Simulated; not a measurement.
# Hf4Ge8, PBE: a self-consistent calculation at fixed positions

Program: an electronic-structure code (development build), plane waves with its own PAW datasets. The cell is strained, with displaced atoms. It was generated, and needn't be a real material.

## Input

Lengths are in Å, energies in eV and positions fractional. Keys for the starting density, mixing and convergence are left out.

```yaml
crystal:
  lattice:
    - [3.863523, 0.066041, 0.036989]
    - [1.765265, -6.898795, -3.31172]
    - [-0.073287, 0.310853, -7.277398]
  atoms:
    - { symbol: Hf, position: [0.120493, 0.789732, 0.474197] }
    - { symbol: Hf, position: [0.094083, 0.789917, 0.989623] }
    - { symbol: Hf, position: [0.897385, 0.208249, 0.018244] }
    - { symbol: Hf, position: [0.905144, 0.20822, 0.520754] }
    - { symbol: Ge, position: [0.739524, 0.503122, 0.124925] }
    - { symbol: Ge, position: [0.748646, 0.507448, 0.619626] }
    - { symbol: Ge, position: [0.256531, 0.501207, 0.364873] }
    - { symbol: Ge, position: [0.25394, 0.494651, 0.885009] }
    - { symbol: Ge, position: [0.443382, 0.109749, 0.314815] }
    - { symbol: Ge, position: [0.443142, 0.123596, 0.809027] }
    - { symbol: Ge, position: [0.549525, 0.884622, 0.188832] }
    - { symbol: Ge, position: [0.554847, 0.884076, 0.680659] }
kpoints:
  mp_grid: { grid: [5, 3, 3], shift: [0.5, 0.5, 0.5] }
magnetization:
  spin_polarized: false
scf:
  occupations: { method: fermi_dirac }
  lower_state_search: "off"
hamiltonian:
  pseudopotentials: { kind: paw }
  xc: pbe
basis:
  ecutwfc: 420
```

## Result

- Free energy: -97249.0512 eV per cell, -8104.0876 eV per atom (its zero depends on the PAW datasets)
- Energy extrapolated to zero smearing: -97248.9951 eV per cell
- Valence electrons: 216
- k-points at the start of the run: 23
- Spin: not polarised

Electrons near each atom are the smooth valence density's integral over a sphere (radii in Å: Hf 1.40, Ge 1.40). The spheres may overlap, only waves up to 11 Å⁻¹ are summed, and the values aren't ionic charges.

| Atom | Electrons |
|---|---|
| Hf 1 | 24.23 |
| Hf 2 | 24.20 |
| Hf 3 | 24.20 |
| Hf 4 | 24.16 |
| Ge 5 | 13.31 |
| Ge 6 | 13.22 |
| Ge 7 | 13.30 |
| Ge 8 | 13.23 |
| Ge 9 | 13.46 |
| Ge 10 | 13.37 |
| Ge 11 | 13.50 |
| Ge 12 | 13.34 |

Long-wave Fourier components of the smooth valence density, as its integral over the cell times exp(-iG·r), in electrons:

| h k l | d, Å | Re | Im |
|---|---|---|---|
| 0 1 0 | 7.064 | 11.0 | 0.57 |
| 0 0 1 | 6.694 | 0.12 | -3.45 |
| 0 1 1 | 6.239 | 1.91 | -0.66 |
| 0 1 -1 | 4.117 | -4.85 | -0.97 |
| 0 2 1 | 3.803 | 1.15 | -0.68 |
| 1 0 0 | 3.760 | 20.7 | -2.24 |
| 1 1 0 | 3.690 | 22.2 | -1.80 |
| 0 1 2 | 3.628 | 0.04 | -0.06 |
| 0 2 0 | 3.532 | -20.2 | -1.62 |
| 1 0 -1 | 3.440 | 4.40 | 1.88 |
| 1 1 1 | 3.378 | 0.67 | 2.41 |
| 0 0 2 | 3.347 | 44.3 | -1.42 |
| 1 0 1 | 3.137 | -0.31 | 1.52 |
| 0 2 2 | 3.119 | -44.3 | 0.03 |

This state isn't known to be the ground state.
